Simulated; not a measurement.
# Ag4Lu2In2, PBEsol: a self-consistent calculation at fixed positions

Program: an electronic-structure code (development build), plane waves with its own PAW datasets. The cell is a slab in vacuum. It was generated, and needn't be a real material.

## Input

Lengths are in Å, energies in eV and positions fractional. Keys for the starting density, mixing and convergence are left out.

```yaml
crystal:
  lattice:
    - [4.960641, 0.0, 0.0]
    - [0.033936, -5.002949, 0.0]
    - [0.0, 0.0, 18.045493]
  atoms:
    - { symbol: Ag, position: [0.132282, 0.675721, 0.052229] }
    - { symbol: Ag, position: [0.623223, 0.131907, 0.239312] }
    - { symbol: Ag, position: [0.606372, 0.141637, 0.04476] }
    - { symbol: Ag, position: [0.118461, 0.663676, 0.233668] }
    - { symbol: Lu, position: [0.129426, 0.139738, 0.142467] }
    - { symbol: Lu, position: [0.620771, 0.648046, 0.342015] }
    - { symbol: In, position: [0.595816, 0.663519, 0.135799] }
    - { symbol: In, position: [0.073106, 0.123873, 0.341271] }
kpoints:
  mp_grid: { grid: [4, 4, 1], shift: [0.5, 0.0, 0.0] }
magnetization:
  spin_polarized: false
scf:
  occupations: { method: fermi_dirac, width: 0.0346 }
  lower_state_search: "off"
hamiltonian:
  pseudopotentials: { kind: paw }
  xc: pbesol
basis:
  ecutwfc: 420
```

## Result

- Free energy: -70360.7170 eV per cell, -8795.0896 eV per atom (its zero depends on the PAW datasets)
- Energy extrapolated to zero smearing: -70360.7017 eV per cell
- Valence electrons: 152
- k-points at the start of the run: 8
- Spin: not polarised

Electrons near each atom are the smooth valence density's integral over a sphere (radii in Å: Ag 1.40, Lu 1.40, In 1.40). The spheres may overlap, only waves up to 11 Å⁻¹ are summed, and the values aren't ionic charges.

| Atom | Electrons |
|---|---|
| Ag 1 | 18.00 |
| Ag 2 | 18.07 |
| Ag 3 | 17.94 |
| Ag 4 | 18.07 |
| Lu 5 | 22.80 |
| Lu 6 | 22.63 |
| In 7 | 11.44 |
| In 8 | 11.38 |

Long-wave Fourier components of the smooth valence density, as the integral over the cell of the density times exp(-iG·r), in electrons:

| h k l | d, Å | Re | Im |
|---|---|---|---|
| 0 0 1 | 18.046 | 42.4 | -109 |
| 0 0 2 | 9.023 | -27.4 | -29.2 |
| 0 0 3 | 6.015 | 15.8 | -15.1 |
| 0 1 0 | 5.003 | 8.58 | 5.97 |
| 1 0 0 | 4.960 | -1.35 | -1.25 |
| 0 1 1 | 4.821 | 15.4 | -12.5 |
| 0 1 -1 | 4.821 | 5.41 | -1.98 |
| 1 0 1 | 4.783 | 5.23 | -13.3 |
| 1 0 -1 | 4.783 | 5.20 | -12.8 |
| 0 0 4 | 4.511 | -8.44 | -30.2 |
| 0 1 2 | 4.375 | -12.2 | -15.4 |
| 0 1 -2 | 4.375 | 12.4 | 10.6 |
| 1 0 2 | 4.347 | -21.9 | -14.6 |
| 1 0 -2 | 4.347 | 18.5 | 8.87 |

This state isn't known to be the ground state.
